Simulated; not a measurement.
# Pd3Al3Nd3, a composed functional +U: a self-consistent calculation at fixed positions

Program: an electronic-structure code (development build), plane waves with its own PAW datasets. The cell is a known structure type with other elements put in, at an estimated volume. It was generated, and needn't be a real material.

## Input

Lengths are in Å, energies in eV and positions fractional. Keys for the starting density, mixing and convergence are left out.

```yaml
crystal:
  lattice:
    - [3.575423, 6.192814, 0.0]
    - [-3.575423, 6.192814, 0.0]
    - [0.0, 0.0, 3.572677]
  atoms:
    - { symbol: Pd, position: [0.0, 0.0, 0.5] }
    - { symbol: Al, position: [0.245, 0.755, 0.0] }
    - { symbol: Al, position: [0.755, 0.0, 0.0] }
    - { symbol: Al, position: [0.0, 0.245, 0.0] }
    - { symbol: Nd, position: [0.585, 0.415, 0.5] }
    - { symbol: Nd, position: [0.415, 0.0, 0.5] }
    - { symbol: Nd, position: [0.0, 0.585, 0.5] }
    - { symbol: Pd, position: [0.3333, 0.3334, 0.0] }
    - { symbol: Pd, position: [0.6667, 0.6666, 0.0] }
kpoints:
  mp_grid: { grid: [3, 3, 5], shift: [0.0, 0.0, 0.0] }
magnetization:
  spin_polarized: false
scf:
  occupations: { method: fermi_dirac }
hamiltonian:
  pseudopotentials: { kind: paw }
  xc: { exchange: r2scan, correlation: pbesol }
  hubbard:
    projectors: all-electron-ortho-atomic
    sites:
      - { species: Nd, l: f, u_eff: 3.49 }
      - { species: Pd, l: d, u_eff: 1.41 }
basis:
  ecutwfc: 500
```

## Result

- Free energy: -44667.0016 eV per cell, -4963.0002 eV per atom (its zero depends on the PAW datasets)
- Energy extrapolated to zero smearing: -44666.8189 eV per cell
- Valence electrons: 105
- k-points at the start of the run: 23 (the crystal's symmetry wasn't imposed)
- Spin: not polarised

Electrons near each atom are the smooth valence density's integral over a sphere (radii in Å: Pd 1.40, Al 1.40, Nd 1.40). The spheres may overlap, only waves up to 11 Å⁻¹ are summed, and the values aren't ionic charges.

| Atom | Electrons |
|---|---|
| Pd 1 | 17.82 |
| Al 2 | 2.38 |
| Al 3 | 2.39 |
| Al 4 | 2.38 |
| Nd 5 | 11.81 |
| Nd 6 | 11.81 |
| Nd 7 | 11.81 |
| Pd 8 | 17.75 |
| Pd 9 | 17.75 |

Eigenvalues of the Hubbard occupation matrices (for one spin):

- Pd 1 4d: 0.91 0.91 0.94 0.94 0.96
- Nd 5 4f: 0.01 0.01 0.01 0.01 0.01 0.60 0.98
- Nd 6 4f: 0.01 0.01 0.01 0.01 0.02 0.61 0.98
- Nd 7 4f: 0.01 0.01 0.01 0.01 0.02 0.61 0.98
- Pd 8 4d: 0.91 0.92 0.92 0.93 0.93
- Pd 9 4d: 0.91 0.92 0.92 0.93 0.93

Long-wave Fourier components of the smooth valence density, as its integral over the cell times exp(-iG·r), in electrons:

| h k l | d, Å | Re | Im |
|---|---|---|---|
| 0 1 0 | 6.193 | -6.00 | 0.00 |
| 1 0 0 | 6.193 | -5.99 | 0.01 |
| 1 1 0 | 6.193 | -5.99 | 0.00 |
| 1 -1 0 | 3.575 | 28.7 | -13.2 |
| 1 2 0 | 3.575 | 28.7 | -13.2 |
| 2 1 0 | 3.575 | 28.7 | 13.2 |
| 0 0 1 | 3.573 | -7.77 | 0.00 |
| 0 2 0 | 3.096 | 12.8 | 0.00 |
| 2 0 0 | 3.096 | 12.8 | -0.02 |
| 2 2 0 | 3.096 | 12.8 | 0.00 |
| 0 1 1 | 3.095 | -18.6 | 0.00 |
| 0 1 -1 | 3.095 | -18.6 | -0.01 |
| 1 0 1 | 3.095 | -18.6 | 0.02 |
| 1 0 -1 | 3.095 | -18.6 | 0.01 |

A later search on this cell and these settings reached a lower state, so the state above isn't the ground state.
